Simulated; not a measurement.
# F6KYCs2, a composed functional: a self-consistent calculation at fixed positions

Program: an electronic-structure code (development build), plane waves with its own PAW datasets. The cell is disordered. It was generated, and needn't be a real material.

## Input

Lengths are in Å, energies in eV and positions fractional. Keys for the starting density, mixing and convergence are left out.

```yaml
crystal:
  lattice:
    - [6.108783, -0.836537, -0.395538]
    - [-0.388231, 6.282591, -0.355552]
    - [0.760867, 1.199303, 5.57296]
  atoms:
    - { symbol: F, position: [0.400782, 0.022493, 0.477597] }
    - { symbol: F, position: [0.087597, 0.040721, 0.524947] }
    - { symbol: F, position: [0.106663, 0.390777, 0.083337] }
    - { symbol: F, position: [0.293665, 0.246332, 0.399546] }
    - { symbol: F, position: [0.707048, 0.335938, 0.399477] }
    - { symbol: F, position: [0.888383, 0.169342, 0.606926] }
    - { symbol: K, position: [0.268572, 0.972449, 0.914455] }
    - { symbol: "Y", position: [0.806891, 0.023911, 0.227029] }
    - { symbol: Cs, position: [0.110904, 0.606103, 0.479103] }
    - { symbol: Cs, position: [0.607529, 0.513996, 0.948636] }
kpoints:
  mp_grid: { grid: [3, 3, 3], shift: [0.5, 0.0, 0.0] }
magnetization:
  spin_polarized: false
scf:
  occupations: { method: fermi_dirac }
  lower_state_search: "off"
hamiltonian:
  pseudopotentials: { kind: paw }
  xc: { exchange: slater, correlation: lda }
basis:
  ecutwfc: 420
```

## Result

- Free energy: -21009.2664 eV per cell, -2100.9266 eV per atom (its zero depends on the PAW datasets)
- Energy extrapolated to zero smearing: -21009.1340 eV per cell
- Valence electrons: 80
- k-points at the start of the run: 14
- Spin: not polarised

Electrons near each atom are the smooth valence density's integral over a sphere (radii in Å: F 0.96, K 1.40, Y 1.40, Cs 1.40). The spheres may overlap, only waves up to 11 Å⁻¹ are summed, and the values aren't ionic charges.

| Atom | Electrons |
|---|---|
| F 1 | 6.63 |
| F 2 | 6.69 |
| F 3 | 6.61 |
| F 4 | 6.65 |
| F 5 | 6.62 |
| F 6 | 6.63 |
| K 7 | 7.84 |
| Y 8 | 8.56 |
| Cs 9 | 6.71 |
| Cs 10 | 6.67 |

Long-wave Fourier components of the smooth valence density, as its integral over the cell times exp(-iG·r), in electrons:

| h k l | d, Å | Re | Im |
|---|---|---|---|
| 0 1 0 | 6.112 | 11.7 | -20.6 |
| 1 0 0 | 6.048 | 9.05 | -6.69 |
| 0 0 1 | 5.676 | -16.3 | -10.3 |
| 1 -1 0 | 4.807 | -0.97 | -2.24 |
| 0 1 1 | 4.526 | -17.5 | 12.4 |
| 1 0 1 | 4.293 | -0.83 | 1.39 |
| 1 0 -1 | 4.001 | -7.81 | 1.88 |
| 1 1 0 | 3.924 | 4.23 | -8.52 |
| 0 1 -1 | 3.869 | -3.92 | 8.67 |
| 1 -1 -1 | 3.795 | -1.37 | 4.98 |
| 1 -1 1 | 3.554 | 8.06 | 5.06 |
| 1 1 1 | 3.473 | 6.48 | 3.95 |
| 0 2 0 | 3.056 | 13.8 | -1.76 |
| 1 1 -1 | 3.028 | -14.2 | -6.46 |

This state isn't known to be the ground state.
